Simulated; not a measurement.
# Ru4Si4Nb4, a composed functional: a self-consistent calculation at fixed positions

Program: an electronic-structure code (development build), plane waves with its own PAW datasets. The cell is a known structure type with other elements put in, at an estimated volume. It was generated, and needn't be a real material.

## Input

Lengths are in Å, energies in eV and positions fractional. Keys for the starting density, mixing and convergence are left out.

```yaml
crystal:
  lattice:
    - [6.364394, 0.0, 0.0]
    - [0.0, 7.263819, 0.0]
    - [0.0, 0.0, 3.79872]
  atoms:
    - { symbol: Ru, position: [0.142, 0.5609, 0.25] }
    - { symbol: Ru, position: [0.858, 0.4391, 0.75] }
    - { symbol: Ru, position: [0.642, 0.9391, 0.25] }
    - { symbol: Ru, position: [0.358, 0.0609, 0.75] }
    - { symbol: Si, position: [0.7651, 0.6229, 0.25] }
    - { symbol: Si, position: [0.2349, 0.3771, 0.75] }
    - { symbol: Si, position: [0.2651, 0.8771, 0.25] }
    - { symbol: Si, position: [0.7349, 0.1229, 0.75] }
    - { symbol: Nb, position: [0.0212, 0.1803, 0.25] }
    - { symbol: Nb, position: [0.9788, 0.8197, 0.75] }
    - { symbol: Nb, position: [0.5212, 0.3197, 0.25] }
    - { symbol: Nb, position: [0.4788, 0.6803, 0.75] }
kpoints:
  mp_grid: { grid: [3, 3, 5], shift: [0.0, 0.5, 0.0] }
magnetization:
  spin_polarized: false
scf:
  occupations: { method: gaussian, width: 0.0385 }
  lower_state_search: "off"
hamiltonian:
  pseudopotentials: { kind: paw }
  xc: { exchange: r2scan, correlation: pbesol }
basis:
  ecutwfc: 500
```

## Result

- Free energy: -44448.9495 eV per cell, -3704.0791 eV per atom (its zero depends on the PAW datasets)
- Energy extrapolated to zero smearing: -44448.9430 eV per cell
- Valence electrons: 132
- k-points at the start of the run: 12
- Spin: not polarised

Electrons near each atom are the smooth valence density's integral over a sphere (radii in Å: Ru 1.40, Si 1.40, Nb 1.40). The spheres may overlap, only waves up to 11 Å⁻¹ are summed, and the values aren't ionic charges.

| Atom | Electrons |
|---|---|
| Ru 1 | 15.60 |
| Ru 2 | 15.60 |
| Ru 3 | 15.60 |
| Ru 4 | 15.60 |
| Si 5 | 4.19 |
| Si 6 | 4.19 |
| Si 7 | 4.19 |
| Si 8 | 4.19 |
| Nb 9 | 11.32 |
| Nb 10 | 11.32 |
| Nb 11 | 11.32 |
| Nb 12 | 11.32 |

Long-wave Fourier components of the smooth valence density, as the integral over the cell of the density times exp(-iG·r), in electrons:

| h k l | d, Å | Re | Im |
|---|---|---|---|
| 1 1 0 | 4.787 | -14.5 | 0.00 |
| 1 -1 0 | 4.787 | -14.5 | 0.00 |
| 0 2 0 | 3.632 | 11.9 | 0.00 |
| 0 1 1 | 3.366 | -7.44 | 0.00 |
| 0 1 -1 | 3.366 | 7.44 | 0.00 |
| 2 0 0 | 3.182 | 13.9 | 0.00 |
| 1 2 0 | 3.154 | -19.7 | 0.00 |
| 1 -2 0 | 3.154 | 19.7 | 0.00 |
| 1 1 1 | 2.976 | 23.2 | 0.00 |
| 1 1 -1 | 2.976 | -23.2 | 0.00 |
| 1 -1 1 | 2.976 | 23.2 | 0.00 |
| 1 -1 -1 | 2.976 | -23.2 | 0.00 |
| 2 1 0 | 2.915 | 7.04 | 0.00 |
| 2 -1 0 | 2.915 | -7.04 | 0.00 |

This state isn't known to be the ground state.
